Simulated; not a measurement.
# H3La2, r2SCAN0: a self-consistent calculation at fixed positions

Program: an electronic-structure code (development build), plane waves with its own PAW datasets. The cell is a crystal's, with a point defect. It was generated, and needn't be a real material.

## Input

Lengths are in Å, energies in eV and positions fractional. Keys for the starting density, mixing and convergence are left out.

```yaml
crystal:
  lattice:
    - [-1.948965, 3.275091, 3.357997]
    - [3.954813, 0.057269, -0.020669]
    - [2.040827, 3.29398, -3.321617]
  atoms:
    - { symbol: H, position: [0.217489, 0.139417, 0.892641] }
    - { symbol: H, position: [0.760951, 0.841565, 0.1337] }
    - { symbol: H, position: [0.399672, 0.816322, 0.732867] }
    - { symbol: La, position: [0.723091, 0.509552, 0.70222] }
    - { symbol: La, position: [0.192193, 0.504018, 0.295787] }
kpoints:
  mp_grid: { grid: [2, 3, 2], shift: [0, 0, 0] }
magnetization:
  spin_polarized: false
scf:
  occupations: { method: cold, width: 0.2344 }
hamiltonian:
  pseudopotentials: { kind: paw }
  xc: r2scan0
basis:
  ecutwfc: 500
```

## Result

The hybrid ran on the mesh above. Its free energy and density were then corrected to a 4×5×4 mesh, by adding the change that an r2SCAN run showed between the two meshes.

- Free energy: -12577.4413 eV per cell, -2515.4883 eV per atom (its zero depends on the PAW datasets)
- Valence electrons: 25
- k-points at the start of the run: 8
- Spin: not polarised

Electrons near each atom are the smooth valence density's integral over a sphere (radii in Å: H 0.66, La 1.40). The spheres may overlap, only waves up to 11 Å⁻¹ are summed, and the values aren't ionic charges.

| Atom | Electrons |
|---|---|
| H 1 | 0.61 |
| H 2 | 0.59 |
| H 3 | 0.61 |
| La 4 | 8.22 |
| La 5 | 8.21 |

Long-wave Fourier components of the smooth valence density, as its integral over the cell times exp(-iG·r), in electrons:

| h k l | d, Å | Re | Im |
|---|---|---|---|
| 1 0 0 | 4.703 | 0.69 | -0.08 |
| 0 0 1 | 4.649 | -2.76 | 0.68 |
| 0 1 1 | 3.431 | 3.41 | 0.12 |
| 1 -1 -1 | 3.416 | -7.56 | -2.10 |
| 0 1 0 | 3.384 | -8.22 | 1.13 |
| 1 -1 0 | 3.345 | -0.04 | 0.15 |
| 1 0 -1 | 3.329 | 7.05 | 2.73 |
| 1 0 1 | 3.283 | -6.63 | -3.09 |
| 1 -1 -2 | 2.393 | 2.83 | 0.45 |
| 1 1 1 | 2.393 | 5.15 | 1.19 |
| 0 1 2 | 2.389 | 4.95 | -0.81 |
| 1 1 0 | 2.385 | -1.20 | -0.80 |
| 2 -1 -1 | 2.377 | -2.92 | -1.88 |
| 2 0 0 | 2.351 | -4.87 | -1.89 |

This state isn't known to be the ground state.
